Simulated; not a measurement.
# Pt2H8K4Zn2Si2Eu2, PBE: a self-consistent calculation at fixed positions

Program: an electronic-structure code (development build), plane waves with its own PAW datasets. The cell is a stack of two films. It was generated, and needn't be a real material.

## Input

Lengths are in Å, energies in eV and positions fractional. Keys for the starting density, mixing and convergence are left out.

```yaml
crystal:
  lattice:
    - [8.177638, 0.065932, 0.020119]
    - [-0.060581, -7.419083, 0.099149]
    - [0.015397, -0.082584, 6.301266]
  atoms:
    - { symbol: Pt, position: [0.610902, 0.143253, 0.120626] }
    - { symbol: Pt, position: [0.133748, 0.634519, 0.080083] }
    - { symbol: H, position: [0.583604, 0.335013, 0.11028] }
    - { symbol: H, position: [0.089184, 0.139296, 0.465944] }
    - { symbol: H, position: [0.592055, 0.920643, 0.148084] }
    - { symbol: H, position: [0.129224, 0.633838, 0.352324] }
    - { symbol: H, position: [0.830351, 0.11618, 0.147783] }
    - { symbol: H, position: [0.29814, 0.612441, 0.132418] }
    - { symbol: H, position: [0.932314, 0.623765, 0.117901] }
    - { symbol: H, position: [0.419428, 0.147937, 0.117537] }
    - { symbol: K, position: [0.861657, 0.879372, 0.426753] }
    - { symbol: K, position: [0.369435, 0.866379, 0.444548] }
    - { symbol: K, position: [0.848158, 0.361171, 0.457275] }
    - { symbol: K, position: [0.378329, 0.379967, 0.439502] }
    - { symbol: Zn, position: [0.831583, 0.145513, 0.768352] }
    - { symbol: Zn, position: [0.362461, 0.46399, 0.757698] }
    - { symbol: Si, position: [0.344708, 0.137742, 0.771652] }
    - { symbol: Si, position: [0.840936, 0.479423, 0.790858] }
    - { symbol: Eu, position: [0.580727, 0.81332, 0.797877] }
    - { symbol: Eu, position: [0.095394, 0.803394, 0.770265] }
kpoints:
  mp_grid: { grid: [3, 3, 3], shift: [0.5, 0.0, 0.0] }
magnetization:
  spin_polarized: false
scf:
  occupations: { method: fermi_dirac }
  lower_state_search: "off"
hamiltonian:
  pseudopotentials: { kind: paw }
  xc: pbe
basis:
  ecutwfc: 420
```

## Result

- Free energy: -56744.5319 eV per cell, -2837.2266 eV per atom (its zero depends on the PAW datasets)
- Energy extrapolated to zero smearing: -56743.6488 eV per cell
- Valence electrons: 146
- k-points at the start of the run: 14
- Spin: not polarised

Electrons near each atom are the smooth valence density's integral over a sphere (radii in Å: Pt 1.40, H 0.66, K 1.40, Zn 1.40, Si 1.40, Eu 1.40). The spheres may overlap, only waves up to 11 Å⁻¹ are summed, and the values aren't ionic charges.

| Atom | Electrons |
|---|---|
| Pt 1 | 17.47 |
| Pt 2 | 17.63 |
| H 3 | 0.86 |
| H 4 | 0.56 |
| H 5 | 0.73 |
| H 6 | 0.66 |
| H 7 | 0.63 |
| H 8 | 0.92 |
| H 9 | 0.68 |
| H 10 | 0.73 |
| K 11 | 7.93 |
| K 12 | 7.97 |
| K 13 | 8.11 |
| K 14 | 8.17 |
| Zn 15 | 11.21 |
| Zn 16 | 11.43 |
| Si 17 | 3.07 |
| Si 18 | 3.11 |
| Eu 19 | 14.76 |
| Eu 20 | 15.10 |

Long-wave Fourier components of the smooth valence density, as its integral over the cell times exp(-iG·r), in electrons:

| h k l | d, Å | Re | Im |
|---|---|---|---|
| 1 0 0 | 8.177 | -5.57 | -0.78 |
| 0 1 0 | 7.416 | 5.40 | 12.4 |
| 0 0 1 | 6.300 | 8.68 | 21.8 |
| 1 -1 0 | 5.539 | -30.9 | 9.03 |
| 1 1 0 | 5.449 | 16.4 | 40.6 |
| 1 0 1 | 5.003 | -0.30 | 1.17 |
| 1 0 -1 | 4.978 | -3.86 | -2.26 |
| 0 1 1 | 4.865 | -13.4 | 7.60 |
| 0 1 -1 | 4.740 | 12.9 | 3.31 |
| 1 -1 -1 | 4.194 | -10.2 | -17.7 |
| 1 1 1 | 4.169 | 9.68 | 32.7 |
| 1 -1 1 | 4.126 | -35.3 | 17.2 |
| 2 0 0 | 4.088 | 1.09 | -2.50 |
| 1 1 -1 | 4.075 | -12.4 | 12.1 |

This state isn't known to be the ground state.
